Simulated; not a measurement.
# PrAs, r2SCAN: a self-consistent calculation at fixed positions

Program: an electronic-structure code (development build), plane waves with its own PAW datasets. The cell is a known structure type with other elements put in, at an estimated volume. It was generated, and needn't be a real material.

## Input

Lengths are in Å, energies in eV and positions fractional. Keys for the starting density, mixing and convergence are left out.

```yaml
crystal:
  lattice:
    - [0.0, 3.12907, 3.12907]
    - [3.12907, 0.0, 3.12907]
    - [3.12907, 3.12907, 0.0]
  atoms:
    - { symbol: Pr, position: [0.0, 0.0, 0.0] }
    - { symbol: As, position: [0.5, 0.5, 0.5] }
kpoints:
  mp_grid: { grid: [5, 5, 5], shift: [0.0, 0.0, 0.0] }
magnetization:
  spin_polarized: false
scf:
  occupations: { method: gaussian, width: 0.1055 }
  lower_state_search: standard
hamiltonian:
  pseudopotentials: { kind: paw }
  xc: r2scan
basis:
  ecutwfc: 500
```

## Result

- Free energy: -11815.0104 eV per cell, -5907.5052 eV per atom (its zero depends on the PAW datasets)
- Energy extrapolated to zero smearing: -11814.9722 eV per cell
- Valence electrons: 28
- k-points at the start of the run: 10
- Spin: not polarised

Electrons near each atom are the smooth valence density's integral over a sphere (radii in Å: Pr 1.40, As 1.40). The spheres may overlap, only waves up to 11 Å⁻¹ are summed, and the values aren't ionic charges.

| Atom | Electrons |
|---|---|
| Pr 1 | 10.29 |
| As 2 | 14.13 |

Long-wave Fourier components of the smooth valence density, as its integral over the cell times exp(-iG·r), in electrons:

| h k l | d, Å | Re | Im |
|---|---|---|---|
| 0 1 0 | 3.613 | -4.38 | 0.00 |
| 1 0 0 | 3.613 | -4.38 | 0.00 |
| 1 1 1 | 3.613 | -4.38 | 0.00 |
| 0 0 1 | 3.613 | -4.38 | 0.00 |
| 0 1 1 | 3.129 | 16.3 | 0.00 |
| 1 0 1 | 3.129 | 16.3 | 0.00 |
| 1 1 0 | 3.129 | 16.3 | 0.00 |
| 1 1 2 | 2.213 | 11.1 | 0.00 |
| 1 2 1 | 2.213 | 11.1 | 0.00 |
| 1 -1 0 | 2.213 | 11.1 | 0.00 |
| 2 1 1 | 2.213 | 11.1 | 0.00 |
| 0 1 -1 | 2.213 | 11.1 | 0.00 |
| 1 0 -1 | 2.213 | 11.1 | 0.00 |
| 1 2 2 | 1.887 | -4.59 | 0.00 |

This state isn't known to be the ground state.
